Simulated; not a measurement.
# Ir2LiO6Ag3, LDA: a self-consistent calculation at fixed positions

Program: an electronic-structure code (development build), plane waves with its own PAW datasets. The cell is a slab in vacuum. It was generated, and needn't be a real material.

## Input

Lengths are in Å, energies in eV and positions fractional. Keys for the starting density, mixing and convergence are left out.

```yaml
crystal:
  lattice:
    - [5.403075, 0.0, 0.0]
    - [-2.685208, -4.741852, 0.0]
    - [0.0, 0.0, 21.89699855]
  atoms:
    - { symbol: Ir, position: [0.769586, 0.45447, 0.45587057], spin: 1.0 }
    - { symbol: Ir, position: [0.459009, 0.810882, 0.44688704], spin: -1.0 }
    - { symbol: Li, position: [0.116252, 0.147848, 0.45016516] }
    - { symbol: O, position: [0.483714, 0.501516, 0.38818106] }
    - { symbol: O, position: [0.818642, 0.82702, 0.50518628] }
    - { symbol: O, position: [0.111124, 0.773873, 0.40378072] }
    - { symbol: O, position: [0.532621, 0.188505, 0.50509139] }
    - { symbol: O, position: [0.103196, 0.458186, 0.49655272] }
    - { symbol: O, position: [0.762926, 0.126784, 0.40200439] }
    - { symbol: Ag, position: [0.455184, 0.154061, 0.61181895] }
    - { symbol: Ag, position: [0.11423, 0.497623, 0.59682825] }
    - { symbol: Ag, position: [0.76386, 0.875655, 0.58948417] }
  symmetry: { detect: false, time_reversal: true }
kpoints:
  mp_grid: { grid: [4, 4, 1], shift: [0.5, 0.0, 0.0] }
magnetization:
  spin_polarized: true
scf:
  occupations: { method: gaussian, width: 0.0355 }
  lower_state_search: "off"
hamiltonian:
  pseudopotentials: { kind: paw }
  xc: lda
efield:
  axis: 3
  dipole_correction: true
  amplitude: 0.084
basis:
  ecutwfc: 420
```

## Result

- Free energy: -49219.4409 eV per cell, -4101.6201 eV per atom (its zero depends on the PAW datasets)
- Energy extrapolated to zero smearing: -49219.4403 eV per cell
- Valence electrons: 130
- k-points at the start of the run: 8
- Spin: collinear
- Total spin moment of the cell: about -1.8 μB

Electrons near each atom are the smooth valence density's integral over a sphere (radii in Å: Ir 1.40, Li 1.40, O 0.95, Ag 1.40). The spheres may overlap, only waves up to 11 Å⁻¹ are summed, and the values aren't ionic charges. The spin moments are the program's own, from other spheres that don't overlap.

| Atom | Electrons | Spin moment, μB |
|---|---|---|
| Ir 1 | 16.37 | -0.20 |
| Ir 2 | 15.85 | -0.43 |
| Li 3 | 3.09 | 0.00 |
| O 4 | 5.34 | -0.12 |
| O 5 | 5.58 | -0.03 |
| O 6 | 5.47 | -0.27 |
| O 7 | 5.69 | -0.05 |
| O 8 | 5.58 | -0.02 |
| O 9 | 5.51 | -0.22 |
| Ag 10 | 17.85 | 0.00 |
| Ag 11 | 17.88 | 0.00 |
| Ag 12 | 18.15 | 0.00 |

Long-wave Fourier components of the smooth valence density, as its integral over the cell times exp(-iG·r), in electrons:

| h k l | d, Å | Re | Im |
|---|---|---|---|
| 0 0 1 | 21.897 | -113 | 11.4 |
| 0 0 2 | 10.948 | 68.5 | -15.3 |
| 0 0 3 | 7.299 | -15.7 | 8.21 |
| 0 0 4 | 5.474 | -25.5 | 7.20 |
| 0 1 0 | 4.742 | -3.40 | 4.49 |
| 1 0 0 | 4.702 | -10.8 | 13.1 |
| 1 -1 0 | 4.688 | -17.4 | 4.96 |
| 0 1 1 | 4.634 | 9.63 | 0.08 |
| 0 1 -1 | 4.634 | -2.03 | -10.4 |
| 1 0 1 | 4.597 | 11.3 | -11.5 |
| 1 0 -1 | 4.597 | 5.59 | -14.6 |
| 1 -1 1 | 4.584 | 14.3 | -4.71 |
| 1 -1 -1 | 4.584 | 16.6 | -4.85 |
| 0 0 5 | 4.379 | 42.9 | -24.3 |

This state isn't known to be the ground state.
